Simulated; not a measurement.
# Cl9Mn3Mg3, LDA: a self-consistent calculation at fixed positions

Program: an electronic-structure code (development build), plane waves with its own PAW datasets. The cell is a known structure type with other elements put in, at an estimated volume. It was generated, and needn't be a real material.

## Input

Lengths are in Å, energies in eV and positions fractional. Keys for the starting density, mixing and convergence are left out.

```yaml
crystal:
  lattice:
    - [3.322147, 5.754122, 0.0]
    - [-3.322147, 5.754122, 0.0]
    - [0.0, -3.836081, 8.348659]
  atoms:
    - { symbol: Cl, position: [0.0069, 0.0069, 0.5025] }
    - { symbol: Cl, position: [0.4887, 0.0069, 0.5025] }
    - { symbol: Cl, position: [0.0069, 0.4887, 0.5025] }
    - { symbol: Cl, position: [0.2179, 0.2179, 0.1713] }
    - { symbol: Cl, position: [0.7355, 0.2179, 0.1713] }
    - { symbol: Cl, position: [0.2179, 0.7355, 0.1713] }
    - { symbol: Mn, position: [0.116, 0.116, 0.348] }
    - { symbol: Mn, position: [0.9998, 0.9998, 0.9994] }
    - { symbol: Mg, position: [0.7184, 0.7184, 0.1552] }
    - { symbol: Cl, position: [0.7869, 0.7869, 0.8281] }
    - { symbol: Cl, position: [0.2543, 0.7869, 0.8281] }
    - { symbol: Cl, position: [0.7869, 0.2543, 0.8281] }
    - { symbol: Mg, position: [0.4968, 0.4968, 0.4904] }
    - { symbol: Mn, position: [0.8841, 0.8841, 0.6523] }
    - { symbol: Mg, position: [0.2817, 0.2817, 0.8451] }
kpoints:
  mp_grid: { grid: [3, 3, 2], shift: [0.0, 0.0, 0.5] }
magnetization:
  spin_polarized: false
scf:
  occupations: { method: fermi_dirac }
  lower_state_search: "off"
hamiltonian:
  pseudopotentials: { kind: paw }
  xc: lda
basis:
  ecutwfc: 420
```

## Result

- Free energy: -26632.4278 eV per cell, -1775.4952 eV per atom (its zero depends on the PAW datasets)
- Energy extrapolated to zero smearing: -26632.1006 eV per cell
- Valence electrons: 138
- k-points at the start of the run: 6
- Spin: not polarised

Electrons near each atom are the smooth valence density's integral over a sphere (radii in Å: Cl 1.28, Mn 1.40, Mg 1.40). The spheres may overlap, only waves up to 11 Å⁻¹ are summed, and the values aren't ionic charges.

| Atom | Electrons |
|---|---|
| Cl 1 | 6.27 |
| Cl 2 | 6.27 |
| Cl 3 | 6.27 |
| Cl 4 | 6.22 |
| Cl 5 | 6.22 |
| Cl 6 | 6.22 |
| Mn 7 | 14.89 |
| Mn 8 | 14.89 |
| Mg 9 | 8.55 |
| Cl 10 | 6.25 |
| Cl 11 | 6.25 |
| Cl 12 | 6.25 |
| Mg 13 | 8.57 |
| Mn 14 | 14.77 |
| Mg 15 | 8.54 |

Long-wave Fourier components of the smooth valence density, as its integral over the cell times exp(-iG·r), in electrons:

| h k l | d, Å | Re | Im |
|---|---|---|---|
| 0 0 1 | 8.349 | -2.06 | -0.17 |
| 1 0 0 | 5.608 | 31.1 | -1.16 |
| 0 1 0 | 5.608 | 31.1 | -1.16 |
| 1 1 -1 | 5.608 | 31.1 | 1.16 |
| 1 0 -1 | 5.229 | 14.6 | -0.24 |
| 0 1 -1 | 5.229 | 14.6 | -0.24 |
| 1 1 0 | 5.229 | 14.6 | 0.24 |
| 1 0 1 | 4.237 | -4.01 | 2.08 |
| 1 1 -2 | 4.237 | -4.01 | -2.08 |
| 0 1 1 | 4.237 | -4.01 | 2.08 |
| 0 0 2 | 4.174 | 4.52 | 0.53 |
| 1 0 -2 | 3.778 | -19.4 | -0.38 |
| 1 1 1 | 3.778 | -19.4 | 0.38 |
| 0 1 -2 | 3.778 | -19.4 | -0.38 |

This state isn't known to be the ground state.
